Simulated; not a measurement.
# Na2Sc2Te4, PBE with spin-orbit coupling: a self-consistent calculation at fixed positions

Program: an electronic-structure code (development build), plane waves with its own PAW datasets. The cell is strained, with displaced atoms. It was generated, and needn't be a real material.

## Input

Lengths are in Å, energies in eV and positions fractional. Keys for the starting density, mixing and convergence are left out.

```yaml
crystal:
  lattice:
    - [6.522828, 3.788852, 0.098263]
    - [-2.147351, 3.742217, 0.018799]
    - [2.244969, 1.342389, 7.519648]
  atoms:
    - { symbol: Na, position: [0.003743, 0.970571, 0.0076] }
    - { symbol: Na, position: [0.529151, 0.496486, 0.004302] }
    - { symbol: Sc, position: [0.051515, 0.462985, 0.464065] }
    - { symbol: Sc, position: [0.513066, 0.026273, 0.507188] }
    - { symbol: Te, position: [0.296541, 0.476707, 0.690207] }
    - { symbol: Te, position: [0.75642, 0.041437, 0.704636] }
    - { symbol: Te, position: [0.242826, 0.937074, 0.293925] }
    - { symbol: Te, position: [0.732971, 0.448189, 0.333127] }
kpoints:
  mp_grid: { grid: [3, 4, 3], shift: [0.5, 0.0, 0.0] }
magnetization:
  noncollinear: true
  spin_orbit: true
scf:
  occupations: { method: methfessel_paxton, width: 0.251 }
hamiltonian:
  pseudopotentials: { kind: paw_fr }
  xc: pbe
basis:
  ecutwfc: 420
```

## Result

- Free energy: -35183.0384 eV per cell, -4397.8798 eV per atom (its zero depends on the PAW datasets)
- Energy extrapolated to zero smearing: -35183.0393 eV per cell
- Valence electrons: 104
- k-points at the start of the run: 19
- Spin: spinor wavefunctions, with every site's spin moment under 0.01 μB

Electrons near each atom are the smooth valence density's integral over a sphere (radii in Å: Na 1.40, Sc 1.40, Te 1.40). The spheres may overlap, only waves up to 11 Å⁻¹ are summed, and the values aren't ionic charges.

| Atom | Electrons |
|---|---|
| Na 1 | 8.14 |
| Na 2 | 8.18 |
| Sc 3 | 9.52 |
| Sc 4 | 9.70 |
| Te 5 | 14.27 |
| Te 6 | 14.20 |
| Te 7 | 14.31 |
| Te 8 | 14.31 |

Long-wave Fourier components of the smooth valence density, as its integral over the cell times exp(-iG·r), in electrons:

| h k l | d, Å | Re | Im |
|---|---|---|---|
| 0 0 1 | 7.485 | -23.3 | -1.39 |
| 1 0 0 | 7.092 | -4.81 | -0.35 |
| 1 0 1 | 6.338 | -0.32 | -3.84 |
| 1 0 -1 | 4.447 | 5.02 | 5.67 |
| 0 1 0 | 4.314 | -0.56 | -6.12 |
| 1 0 2 | 3.904 | -2.85 | 6.74 |
| 0 1 1 | 3.752 | 8.15 | 7.22 |
| 0 0 2 | 3.742 | -4.52 | 3.34 |
| 2 0 1 | 3.735 | 5.19 | 0.90 |
| 0 1 -1 | 3.724 | -2.02 | 4.92 |
| 1 1 0 | 3.689 | 14.0 | 3.96 |
| 1 -1 0 | 3.683 | -3.47 | -0.09 |
| 1 1 1 | 3.582 | -15.1 | -4.85 |
| 1 -1 1 | 3.551 | -9.39 | 3.64 |

This state isn't known to be the ground state.
